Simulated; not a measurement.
# CsSbSe6, a composed functional: a self-consistent calculation at fixed positions

Program: an electronic-structure code (development build), plane waves with its own PAW datasets. The cell is a known structure type with other elements put in, then strained and with its atoms displaced. It was generated, and needn't be a real material.

## Input

Lengths are in Å, energies in eV and positions fractional. Keys for the starting density, mixing and convergence are left out.

```yaml
crystal:
  lattice:
    - [4.729897, 2.724991, 3.293682]
    - [-4.736771, 2.727599, 3.301387]
    - [-0.001179, -5.455748, 3.300151]
  atoms:
    - { symbol: Cs, position: [0.504415, 0.50125, 0.496343] }
    - { symbol: Sb, position: [0.00484, 0.990392, 0.980344] }
    - { symbol: Se, position: [0.177476, 0.256043, 0.886718] }
    - { symbol: Se, position: [0.912222, 0.209917, 0.235891] }
    - { symbol: Se, position: [0.253524, 0.9233, 0.212172] }
    - { symbol: Se, position: [0.76322, 0.710021, 0.087795] }
    - { symbol: Se, position: [0.099917, 0.829239, 0.740071] }
    - { symbol: Se, position: [0.689579, 0.096721, 0.788789] }
kpoints:
  mp_grid: { grid: [2, 2, 2], shift: [0, 0, 0] }
magnetization:
  spin_polarized: false
scf:
  occupations: { method: methfessel_paxton, width: 0.0353 }
hamiltonian:
  pseudopotentials: { kind: paw }
  xc: { exchange: pbe, correlation: pbe, exx: { coeff: 0.153 } }
basis:
  ecutwfc: 420
```

## Result

The hybrid ran on the mesh above. Its free energy and density were then corrected to a 3×3×3 mesh, by adding the change that a PBE run showed between the two meshes.

- Free energy: -44966.4252 eV per cell, -5620.8032 eV per atom (its zero depends on the PAW datasets)
- Valence electrons: 120
- k-points at the start of the run: 8
- Spin: not polarised

Electrons near each atom are the smooth valence density's integral over a sphere (radii in Å: Cs 1.40, Sb 1.40, Se 1.40). The spheres may overlap, only waves up to 11 Å⁻¹ are summed, and the values aren't ionic charges.

| Atom | Electrons |
|---|---|
| Cs 1 | 6.69 |
| Sb 2 | 15.12 |
| Se 3 | 15.28 |
| Se 4 | 15.09 |
| Se 5 | 15.19 |
| Se 6 | 14.91 |
| Se 7 | 15.67 |
| Se 8 | 14.88 |

Long-wave Fourier components of the smooth valence density, as its integral over the cell times exp(-iG·r), in electrons:

| h k l | d, Å | Re | Im |
|---|---|---|---|
| 0 1 0 | 6.316 | 37.3 | -2.38 |
| 0 0 1 | 6.308 | 36.7 | 3.31 |
| 1 0 0 | 6.305 | 32.1 | -0.65 |
| 1 -1 0 | 4.733 | 18.3 | -4.16 |
| 0 1 -1 | 4.727 | 14.9 | -5.85 |
| 1 0 -1 | 4.725 | 16.9 | 2.96 |
| 0 1 1 | 4.238 | 22.1 | 4.25 |
| 1 0 1 | 4.234 | 24.7 | 2.43 |
| 1 1 0 | 4.233 | 21.1 | -9.62 |
| 1 -1 -1 | 3.787 | 18.9 | 1.01 |
| 1 -1 1 | 3.785 | 21.0 | 0.95 |
| 1 1 -1 | 3.780 | 23.2 | -5.92 |
| 1 1 1 | 3.298 | -41.5 | -5.64 |
| 0 2 0 | 3.158 | -14.2 | -0.76 |

This state isn't known to be the ground state.
